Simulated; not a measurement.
# SrHg2, PBE: a self-consistent calculation at fixed positions

Program: an electronic-structure code (development build), plane waves with its own PAW datasets. The cell is a crystal's, with a point defect. It was generated, and needn't be a real material.

## Input

Lengths are in Å, energies in eV and positions fractional. Keys for the starting density, mixing and convergence are left out.

```yaml
crystal:
  lattice:
    - [3.880318, -0.020808, -3.942071]
    - [-0.042705, 3.931112, -0.021897]
    - [3.939812, -0.064602, 4.001565]
  atoms:
    - { symbol: Sr, position: [0.998863, 0.425786, 0.485941] }
    - { symbol: Hg, position: [0.972811, 0.935822, 0.022201] }
    - { symbol: Hg, position: [0.53598, 0.068576, 0.540488] }
kpoints:
  mp_grid: { grid: [3, 5, 3], shift: [0.0, 0.0, 0.0] }
magnetization:
  spin_polarized: false
scf:
  occupations: { method: fermi_dirac }
  lower_state_search: "off"
hamiltonian:
  pseudopotentials: { kind: paw }
  xc: pbe
basis:
  ecutwfc: 420
```

## Result

- Free energy: -31171.4937 eV per cell, -10390.4979 eV per atom (its zero depends on the PAW datasets)
- Energy extrapolated to zero smearing: -31171.4436 eV per cell
- Valence electrons: 50
- k-points at the start of the run: 23
- Spin: not polarised

Electrons near each atom are the smooth valence density's integral over a sphere (radii in Å: Sr 1.40, Hg 1.40). The spheres may overlap, only waves up to 11 Å⁻¹ are summed, and the values aren't ionic charges.

| Atom | Electrons |
|---|---|
| Sr 1 | 8.04 |
| Hg 2 | 18.52 |
| Hg 3 | 18.54 |

Long-wave Fourier components of the smooth valence density, as its integral over the cell times exp(-iG·r), in electrons:

| h k l | d, Å | Re | Im |
|---|---|---|---|
| 0 0 1 | 5.614 | -7.11 | 1.26 |
| 1 0 0 | 5.531 | 7.64 | 6.86 |
| 1 0 -1 | 3.971 | 23.4 | 5.50 |
| 0 1 0 | 3.930 | 22.1 | -3.08 |
| 1 0 1 | 3.909 | 22.2 | -7.07 |
| 0 1 -1 | 3.255 | 2.90 | 11.1 |
| 1 -1 0 | 3.216 | -4.43 | -3.55 |
| 1 1 0 | 3.192 | -3.67 | 12.9 |
| 0 1 1 | 3.185 | 6.67 | 14.3 |
| 1 1 -1 | 2.809 | 23.7 | 4.64 |
| 0 0 2 | 2.807 | 25.8 | -8.26 |
| 1 -1 1 | 2.802 | 26.6 | -6.39 |
| 1 -1 -1 | 2.779 | 25.7 | 1.91 |
| 2 0 0 | 2.765 | 25.6 | -1.11 |

This state isn't known to be the ground state.
